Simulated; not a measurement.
# Er2Cl6, a composed functional: a self-consistent calculation at fixed positions

Program: an electronic-structure code (development build), plane waves with its own PAW datasets. The cell is a slab in vacuum. It was generated, and needn't be a real material.

## Input

Lengths are in Å, energies in eV and positions fractional. Keys for the starting density, mixing and convergence are left out.

```yaml
crystal:
  lattice:
    - [6.545258, 0.0, 0.0]
    - [1.361402, 6.107986, 0.0]
    - [0.0, 0.0, 21.56027876]
  atoms:
    - { symbol: Er, position: [0.907744, 0.170014, 0.49853127], spin: 3.0 }
    - { symbol: Er, position: [0.404067, 0.02536, 0.40336892], spin: -3.0 }
    - { symbol: Cl, position: [0.228312, 0.880325, 0.50792963] }
    - { symbol: Cl, position: [0.040057, 0.308898, 0.39424351] }
    - { symbol: Cl, position: [0.972477, 0.466606, 0.5566219] }
    - { symbol: Cl, position: [0.738189, 0.817659, 0.43475626] }
    - { symbol: Cl, position: [0.718808, 0.032275, 0.60575649] }
    - { symbol: Cl, position: [0.52199, 0.369429, 0.47137508] }
kpoints:
  mp_grid: { grid: [3, 3, 1], shift: [0.5, 0.5, 0.0] }
magnetization:
  spin_polarized: true
scf:
  occupations: { method: fermi_dirac }
hamiltonian:
  pseudopotentials: { kind: paw }
  xc: { exchange: r2scan, correlation: pbe }
efield:
  axis: 3
  dipole_correction: true
  amplitude: -0.068
basis:
  ecutwfc: 500
```

## Result

- Free energy: -30713.1502 eV per cell, -3839.1438 eV per atom (its zero depends on the PAW datasets)
- Energy extrapolated to zero smearing: -30713.0552 eV per cell
- Valence electrons: 86
- k-points at the start of the run: 5
- Spin: collinear
- Total spin moment of the cell: about 0.3 μB

Electrons near each atom are the smooth valence density's integral over a sphere (radii in Å: Er 1.40, Cl 1.28). The spheres may overlap, only waves up to 11 Å⁻¹ are summed, and the values aren't ionic charges. The spin moments are the program's own, from other spheres that don't overlap.

| Atom | Electrons | Spin moment, μB |
|---|---|---|
| Er 1 | 19.88 | 2.96 |
| Er 2 | 19.81 | -2.68 |
| Cl 3 | 6.27 | 0.00 |
| Cl 4 | 6.30 | 0.00 |
| Cl 5 | 6.29 | 0.00 |
| Cl 6 | 6.32 | 0.00 |
| Cl 7 | 6.10 | 0.00 |
| Cl 8 | 6.24 | 0.00 |

Long-wave Fourier components of the smooth valence density, as its integral over the cell times exp(-iG·r), in electrons:

| h k l | d, Å | Re | Im |
|---|---|---|---|
| 0 0 1 | 21.560 | -77.1 | -13.5 |
| 0 0 2 | 10.780 | 54.1 | 21.9 |
| 0 0 3 | 7.187 | -26.6 | -22.5 |
| 1 0 0 | 6.388 | 5.54 | 6.26 |
| 1 0 1 | 6.125 | -15.0 | 1.14 |
| 1 0 -1 | 6.125 | 1.16 | -14.2 |
| 0 1 0 | 6.108 | 28.5 | -22.9 |
| 0 1 1 | 5.877 | -27.4 | 13.2 |
| 0 1 -1 | 5.877 | -21.5 | 28.7 |
| 1 0 2 | 5.496 | 22.7 | -6.26 |
| 1 0 -2 | 5.496 | -1.53 | 20.7 |
| 0 0 4 | 5.390 | 4.64 | 15.8 |
| 0 1 2 | 5.314 | 18.5 | -2.90 |
| 0 1 -2 | 5.314 | 9.64 | -29.5 |

This state isn't known to be the ground state. An open f shell has many self-consistent states, and a run often ends in a higher one.
